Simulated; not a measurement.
# SH2, r2SCAN: a self-consistent calculation at fixed positions

Program: an electronic-structure code (development build), plane waves with its own PAW datasets. The system is an isolated atom, molecule or cluster in a periodic box.

## Input

Lengths are in Å, energies in eV and positions fractional. Keys for the starting density, mixing and convergence are left out.

```yaml
crystal:
  lattice:
    - [11.080397, 0.0, 0.0]
    - [0.0, 10.542036, 0.0]
    - [0.0, 0.0, 10.545409]
  atoms:
    - { symbol: S, position: [0.458899482, 0.549965965, 0.550109922] }
    - { symbol: H, position: [0.571831677, 0.542068886, 0.523656873] }
    - { symbol: H, position: [0.428168323, 0.450034035, 0.449890078] }
kpoints:
  mp_grid: { grid: [1, 1, 1], shift: [0.0, 0.0, 0.0] }
magnetization:
  spin_polarized: false
scf:
  occupations: { method: fermi_dirac }
  lower_state_search: "off"
hamiltonian:
  pseudopotentials: { kind: paw }
  xc: r2scan
basis:
  ecutwfc: 500
```

## Result

- Free energy: -937.5936 eV per cell, -312.5312 eV per atom (its zero depends on the PAW datasets)
- Energy extrapolated to zero smearing: -937.5936 eV per cell
- Valence electrons: 8
- k-points at the start of the run: 1
- Spin: not polarised

Electrons near each atom are the smooth valence density's integral over a sphere (radii in Å: S 1.32, H 0.66). The spheres may overlap, only waves up to 11 Å⁻¹ are summed, and the values aren't ionic charges.

| Atom | Electrons |
|---|---|
| S 1 | 5.52 |
| H 2 | 0.82 |
| H 3 | 0.60 |

Long-wave Fourier components of the smooth valence density, as its integral over the cell times exp(-iG·r), in electrons:

| h k l | d, Å | Re | Im |
|---|---|---|---|
| 1 0 0 | 11.080 | -7.22 | -1.50 |
| 0 0 1 | 10.545 | -7.16 | 1.64 |
| 0 1 0 | 10.542 | -7.14 | 1.74 |
| 1 0 1 | 7.639 | 6.73 | -0.19 |
| 1 0 -1 | 7.639 | 6.19 | 2.81 |
| 1 1 0 | 7.638 | 6.69 | -0.27 |
| 1 -1 0 | 7.638 | 6.19 | 2.88 |
| 0 1 1 | 7.455 | 5.85 | -3.02 |
| 0 1 -1 | 7.455 | 6.92 | -0.09 |
| 1 1 1 | 6.186 | -5.72 | 1.74 |
| 1 1 -1 | 6.186 | -6.23 | -1.19 |
| 1 -1 1 | 6.186 | -6.27 | -1.35 |
| 1 -1 -1 | 6.186 | -4.84 | -3.77 |
| 2 0 0 | 5.540 | 5.24 | 2.40 |

This state isn't known to be the ground state.
